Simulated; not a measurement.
# OH2, HSE06: a self-consistent calculation at fixed positions

Program: an electronic-structure code (development build), plane waves with its own PAW datasets. The system is an isolated atom, molecule or cluster in a periodic box.

## Input

Lengths are in Å, energies in eV and positions fractional. Keys for the starting density, mixing and convergence are left out.

```yaml
crystal:
  lattice:
    - [8.236237, 0.0, 0.0]
    - [0.0, 7.483213, 0.0]
    - [0.0, 0.0, 8.481697]
  atoms:
    - { symbol: O, position: [0.443136256, 0.512271634, 0.459771182] }
    - { symbol: H, position: [0.443666083, 0.487728366, 0.569688111] }
    - { symbol: H, position: [0.556863744, 0.500792552, 0.430311889] }
kpoints:
  mp_grid: { grid: [1, 1, 1], shift: [0, 0, 0] }
magnetization:
  spin_polarized: false
scf:
  occupations: { method: fixed }
hamiltonian:
  pseudopotentials: { kind: paw }
  xc: hse06
basis:
  ecutwfc: 420
```

## Result

- Free energy: -599.0871 eV per cell, -199.6957 eV per atom (its zero depends on the PAW datasets)
- Valence electrons: 8
- k-points at the start of the run: 1
- Spin: not polarised

Electrons near each atom are the smooth valence density's integral over a sphere (radii in Å: O 0.95, H 0.66). The spheres may overlap, only waves up to 11 Å⁻¹ are summed, and the values aren't ionic charges.

| Atom | Electrons |
|---|---|
| O 1 | 5.99 |
| H 2 | 1.10 |
| H 3 | 1.04 |

Long-wave Fourier components of the smooth valence density, as its integral over the cell times exp(-iG·r), in electrons:

| h k l | d, Å | Re | Im |
|---|---|---|---|
| 0 0 1 | 8.482 | -7.32 | -1.59 |
| 1 0 0 | 8.236 | -7.13 | -2.21 |
| 0 1 0 | 7.483 | -7.45 | 0.43 |
| 1 0 1 | 5.909 | 6.15 | 3.44 |
| 1 0 -1 | 5.909 | 6.91 | 0.63 |
| 0 1 1 | 5.611 | 6.94 | 1.07 |
| 0 1 -1 | 5.611 | 6.70 | -1.88 |
| 1 1 0 | 5.539 | 6.78 | 1.67 |
| 1 -1 0 | 5.539 | 6.51 | 2.44 |
| 1 1 1 | 4.637 | -5.98 | -2.89 |
| 1 1 -1 | 4.637 | -6.47 | -0.18 |
| 1 -1 1 | 4.637 | -5.51 | -3.54 |
| 1 -1 -1 | 4.637 | -6.43 | -0.98 |
| 0 0 2 | 4.241 | 5.58 | 2.66 |

This state isn't known to be the ground state.
